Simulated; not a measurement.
# ZnP2K4, HSE06: a self-consistent calculation at fixed positions

Program: an electronic-structure code (development build), plane waves with its own PAW datasets. The cell is strained, with displaced atoms. It was generated, and needn't be a real material.

## Input

Lengths are in Å, energies in eV and positions fractional. Keys for the starting density, mixing and convergence are left out.

```yaml
crystal:
  lattice:
    - [5.725966, 0.004981, -0.014715]
    - [-2.85867, 4.951432, 0.021892]
    - [-0.025479, -3.276832, 8.780491]
  atoms:
    - { symbol: Zn, position: [0.00548, 0.005906, 0.97115] }
    - { symbol: P, position: [0.05685, 0.131658, 0.267145] }
    - { symbol: P, position: [0.878817, 0.809272, 0.733558] }
    - { symbol: K, position: [0.491039, 0.843711, 0.185783] }
    - { symbol: K, position: [0.605977, 0.188639, 0.839393] }
    - { symbol: K, position: [0.174034, 0.353658, 0.650491] }
    - { symbol: K, position: [0.810704, 0.634884, 0.371825] }
kpoints:
  mp_grid: { grid: [3, 3, 1], shift: [0, 0, 0] }
magnetization:
  spin_polarized: false
scf:
  occupations: { method: fermi_dirac }
hamiltonian:
  pseudopotentials: { kind: paw }
  xc: hse06
basis:
  ecutwfc: 420
```

## Result

The hybrid ran on the mesh above. Its free energy and density were then corrected to a 4×4×2 mesh, by adding the change that a PBE run showed between the two meshes.

- Free energy: -10987.5174 eV per cell, -1569.6453 eV per atom (its zero depends on the PAW datasets)
- Valence electrons: 58
- k-points at the start of the run: 5
- Spin: not polarised

Electrons near each atom are the smooth valence density's integral over a sphere (radii in Å: Zn 1.40, P 1.39, K 1.40). The spheres may overlap, only waves up to 11 Å⁻¹ are summed, and the values aren't ionic charges.

| Atom | Electrons |
|---|---|
| Zn 1 | 11.33 |
| P 2 | 4.29 |
| P 3 | 4.54 |
| K 4 | 7.87 |
| K 5 | 7.83 |
| K 6 | 7.84 |
| K 7 | 7.87 |

Long-wave Fourier components of the smooth valence density, as its integral over the cell times exp(-iG·r), in electrons:

| h k l | d, Å | Re | Im |
|---|---|---|---|
| 0 0 1 | 8.790 | 7.30 | 2.08 |
| 1 -1 0 | 4.875 | 12.9 | 2.28 |
| 1 0 0 | 4.874 | 9.97 | 5.01 |
| 0 1 -1 | 4.864 | 5.53 | -1.23 |
| 0 1 0 | 4.646 | 11.5 | -0.58 |
| 1 0 -1 | 4.646 | -1.47 | -2.66 |
| 1 -1 1 | 4.626 | 2.40 | 1.77 |
| 0 0 2 | 4.395 | -7.33 | 5.05 |
| 1 -1 -1 | 3.974 | -0.16 | 0.04 |
| 1 0 1 | 3.961 | 2.61 | 4.06 |
| 0 1 -2 | 3.949 | 3.01 | -3.29 |
| 0 1 1 | 3.621 | 27.8 | -1.94 |
| 1 0 -2 | 3.616 | 22.7 | -4.14 |
| 1 -1 2 | 3.598 | 23.5 | -1.93 |

This state isn't known to be the ground state.
